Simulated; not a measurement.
# Pb2V2O6, r2SCAN: a self-consistent calculation at fixed positions

Program: an electronic-structure code (development build), plane waves with its own PAW datasets. The cell matches entry 4004042 of the Crystallography Open Database, at 0.995 times its volume per atom.

## Input

Lengths are in Å, energies in eV and positions fractional. Keys for the starting density, mixing and convergence are left out.

```yaml
crystal:
  lattice:
    - [3.79703534, 0.0, 4.6683478]
    - [0.0, 3.79703534, 0.0]
    - [3.79703534, 0.0, -4.6683478]
  atoms:
    - { symbol: Pb, position: [0.0, 0.0, 0.0] }
    - { symbol: Pb, position: [0.5, 0.0, 0.5] }
    - { symbol: V, position: [0.0334, 0.5, 0.4666] }
    - { symbol: V, position: [0.5334, 0.5, 0.9666] }
    - { symbol: O, position: [0.3551, 0.5, 0.1449] }
    - { symbol: O, position: [0.8551, 0.5, 0.6449] }
    - { symbol: O, position: [0.09445, 0.0, 0.40555] }
    - { symbol: O, position: [0.59445, 0.0, 0.90555] }
    - { symbol: O, position: [0.34445, 0.5, 0.65555] }
    - { symbol: O, position: [0.84445, 0.5, 0.15555] }
kpoints:
  mp_grid: { grid: [3, 5, 3], shift: [0.0, 0.5, 0.0] }
magnetization:
  spin_polarized: true
scf:
  occupations: { method: fermi_dirac }
hamiltonian:
  pseudopotentials: { kind: paw }
  xc: r2scan
basis:
  ecutwfc: 500
```

## Result

- Free energy: -33092.9827 eV per cell, -3309.2983 eV per atom (its zero depends on the PAW datasets)
- Energy extrapolated to zero smearing: -33092.9783 eV per cell
- Valence electrons: 90
- k-points at the start of the run: 23 (the crystal's symmetry wasn't imposed)
- Spin: collinear
- Total spin moment of the cell: about 0.0 μB

Electrons near each atom are the smooth valence density's integral over a sphere (radii in Å: Pb 1.40, V 1.40, O 0.95). The spheres may overlap, only waves up to 11 Å⁻¹ are summed, and the values aren't ionic charges. The spin moments are the program's own, from other spheres that don't overlap.

| Atom | Electrons | Spin moment, μB |
|---|---|---|
| Pb 1 | 11.91 | 0.00 |
| Pb 2 | 11.91 | 0.00 |
| V 3 | 13.40 | -0.71 |
| V 4 | 13.40 | 0.71 |
| O 5 | 5.72 | -0.08 |
| O 6 | 5.72 | 0.08 |
| O 7 | 5.74 | -0.01 |
| O 8 | 5.74 | 0.01 |
| O 9 | 5.74 | 0.00 |
| O 10 | 5.74 | 0.00 |

Long-wave Fourier components of the smooth valence density, as its integral over the cell times exp(-iG·r), in electrons:

| h k l | d, Å | Re | Im |
|---|---|---|---|
| 1 0 -1 | 4.668 | -3.76 | 17.9 |
| 0 1 0 | 3.797 | -10.5 | 0.00 |
| 1 0 1 | 3.797 | -10.5 | 0.00 |
| 0 0 2 | 2.946 | 27.3 | -1.96 |
| 1 1 -1 | 2.946 | 27.3 | 1.96 |
| 1 -1 -1 | 2.946 | 27.3 | 1.96 |
| 2 0 0 | 2.946 | 27.3 | 1.96 |
| 1 1 1 | 2.685 | 19.8 | 0.00 |
| 1 -1 1 | 2.685 | 19.8 | 0.00 |
| 2 0 -2 | 2.334 | 2.99 | -24.0 |
| 0 1 2 | 2.327 | 6.06 | 15.4 |
| 0 1 -2 | 2.327 | 6.06 | -15.4 |
| 2 1 0 | 2.327 | 6.06 | -15.4 |
| 2 -1 0 | 2.327 | 6.06 | -15.4 |

This state isn't known to be the ground state.
